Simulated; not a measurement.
# Se2LuCs, a composed functional: a self-consistent calculation at fixed positions

Program: an electronic-structure code (development build), plane waves with its own PAW datasets. The cell is a known structure type with other elements put in, then strained and with its atoms displaced. It was generated, and needn't be a real material.

## Input

Lengths are in Å, energies in eV and positions fractional. Keys for the starting density, mixing and convergence are left out.

```yaml
crystal:
  lattice:
    - [4.074977, -0.017823, 0.019661]
    - [-2.052924, 3.55035, -0.015983]
    - [0.047767, -2.374497, 7.802894]
  atoms:
    - { symbol: Se, position: [0.187404, 0.50016, 0.722395] }
    - { symbol: Se, position: [0.83203, 0.624548, 0.319193] }
    - { symbol: Lu, position: [0.537001, 0.982627, 0.521229] }
    - { symbol: Cs, position: [0.973403, 0.987031, 0.005739] }
kpoints:
  mp_grid: { grid: [5, 5, 3], shift: [0.5, 0.5, 0.5] }
magnetization:
  spin_polarized: false
scf:
  occupations: { method: fermi_dirac, width: 0.0217 }
  lower_state_search: "off"
hamiltonian:
  pseudopotentials: { kind: paw }
  xc: { exchange: { pbe: 0.54, rpbe: 0.46 }, correlation: lda }
basis:
  ecutwfc: 420
```

## Result

- Free energy: -31585.3631 eV per cell, -7896.3408 eV per atom (its zero depends on the PAW datasets)
- Energy extrapolated to zero smearing: -31585.3631 eV per cell
- Valence electrons: 66
- k-points at the start of the run: 38
- Spin: not polarised

Electrons near each atom are the smooth valence density's integral over a sphere (radii in Å: Se 1.40, Lu 1.40, Cs 1.40). The spheres may overlap, only waves up to 11 Å⁻¹ are summed, and the values aren't ionic charges.

| Atom | Electrons |
|---|---|
| Se 1 | 15.31 |
| Se 2 | 15.26 |
| Lu 3 | 22.92 |
| Cs 4 | 6.79 |

Long-wave Fourier components of the smooth valence density, as its integral over the cell times exp(-iG·r), in electrons:

| h k l | d, Å | Re | Im |
|---|---|---|---|
| 0 0 1 | 7.798 | -24.6 | 3.99 |
| 0 0 2 | 3.899 | 3.14 | -0.07 |
| 0 1 -1 | 3.503 | -16.1 | -3.47 |
| 1 -1 0 | 3.500 | -15.0 | 6.10 |
| 1 0 0 | 3.483 | -3.58 | 4.28 |
| 1 -1 1 | 3.402 | -1.63 | -12.7 |
| 0 1 0 | 3.386 | 1.71 | 10.7 |
| 1 0 -1 | 3.363 | -1.51 | -2.70 |
| 0 1 -2 | 3.034 | 40.7 | 4.01 |
| 1 0 1 | 3.024 | 34.9 | -8.82 |
| 1 -1 -1 | 3.018 | 39.1 | 6.41 |
| 1 -1 2 | 2.840 | 2.18 | 10.5 |
| 0 1 1 | 2.819 | -2.25 | -6.27 |
| 1 0 -2 | 2.803 | -10.8 | 0.72 |

This state isn't known to be the ground state.
